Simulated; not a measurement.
# SnSrCa2S4, a composed functional: a self-consistent calculation at fixed positions

Program: an electronic-structure code (development build), plane waves with its own PAW datasets. The cell is a known structure type with other elements put in, at an estimated volume, with no exact symmetry. It was generated, and needn't be a real material.

## Input

Lengths are in Å, energies in eV and positions fractional. Keys for the starting density, mixing and convergence are left out.

```yaml
crystal:
  lattice:
    - [-3.6841494, 3.60300352, 4.48390401]
    - [3.65918924, -3.62688767, 4.48299939]
    - [3.58453997, 3.52727824, -4.50399019]
  atoms:
    - { symbol: Sn, position: [0.037827, 0.04008, 0.031431] }
    - { symbol: Sr, position: [0.488876, 0.488818, 0.963101] }
    - { symbol: Ca, position: [0.25851, 0.713474, 0.50744] }
    - { symbol: Ca, position: [0.779796, 0.281756, 0.513907] }
    - { symbol: S, position: [0.052736, 0.988729, 0.403055] }
    - { symbol: S, position: [0.887189, 0.295784, 0.930912] }
    - { symbol: S, position: [0.647277, 0.677226, 0.592059] }
    - { symbol: S, position: [0.389466, 0.982956, 0.016123] }
kpoints:
  mp_grid: { grid: [3, 3, 4], shift: [0.5, 0.0, 0.5] }
magnetization:
  spin_polarized: false
scf:
  occupations: { method: fermi_dirac, width: 0.0219 }
  lower_state_search: "off"
hamiltonian:
  pseudopotentials: { kind: paw }
  xc: { exchange: b88, correlation: pbe }
basis:
  ecutwfc: 420
```

## Result

- Free energy: -16876.1499 eV per cell, -2109.5187 eV per atom (its zero depends on the PAW datasets)
- Energy extrapolated to zero smearing: -16876.1490 eV per cell
- Valence electrons: 68
- k-points at the start of the run: 18
- Spin: not polarised

Electrons near each atom are the smooth valence density's integral over a sphere (radii in Å: Sn 1.40, Sr 1.40, Ca 1.40, S 1.32). The spheres may overlap, only waves up to 11 Å⁻¹ are summed, and the values aren't ionic charges.

| Atom | Electrons |
|---|---|
| Sn 1 | 12.34 |
| Sr 2 | 7.90 |
| Ca 3 | 8.54 |
| Ca 4 | 8.50 |
| S 5 | 5.31 |
| S 6 | 5.46 |
| S 7 | 5.34 |
| S 8 | 5.37 |

Long-wave Fourier components of the smooth valence density, as its integral over the cell times exp(-iG·r), in electrons:

| h k l | d, Å | Re | Im |
|---|---|---|---|
| 1 0 -1 | 5.650 | 6.54 | 0.97 |
| 0 1 0 | 5.618 | 6.73 | -2.87 |
| 0 1 -1 | 5.595 | 8.79 | -1.84 |
| 1 0 0 | 5.565 | 6.44 | -0.97 |
| 1 -1 0 | 5.152 | 4.34 | 1.13 |
| 0 0 1 | 5.011 | 3.57 | 1.80 |
| 1 1 -1 | 4.483 | -3.68 | -3.27 |
| 1 -1 -1 | 3.621 | 18.0 | 1.19 |
| 1 -1 1 | 3.564 | 13.5 | -3.54 |
| 2 0 -1 | 3.382 | 26.1 | 7.08 |
| 0 2 -1 | 3.382 | 23.8 | 6.49 |
| 1 1 -2 | 3.354 | 24.9 | -13.4 |
| 1 1 0 | 3.328 | 25.3 | -13.6 |
| 2 -1 -1 | 3.071 | 2.39 | 6.64 |

This state isn't known to be the ground state.
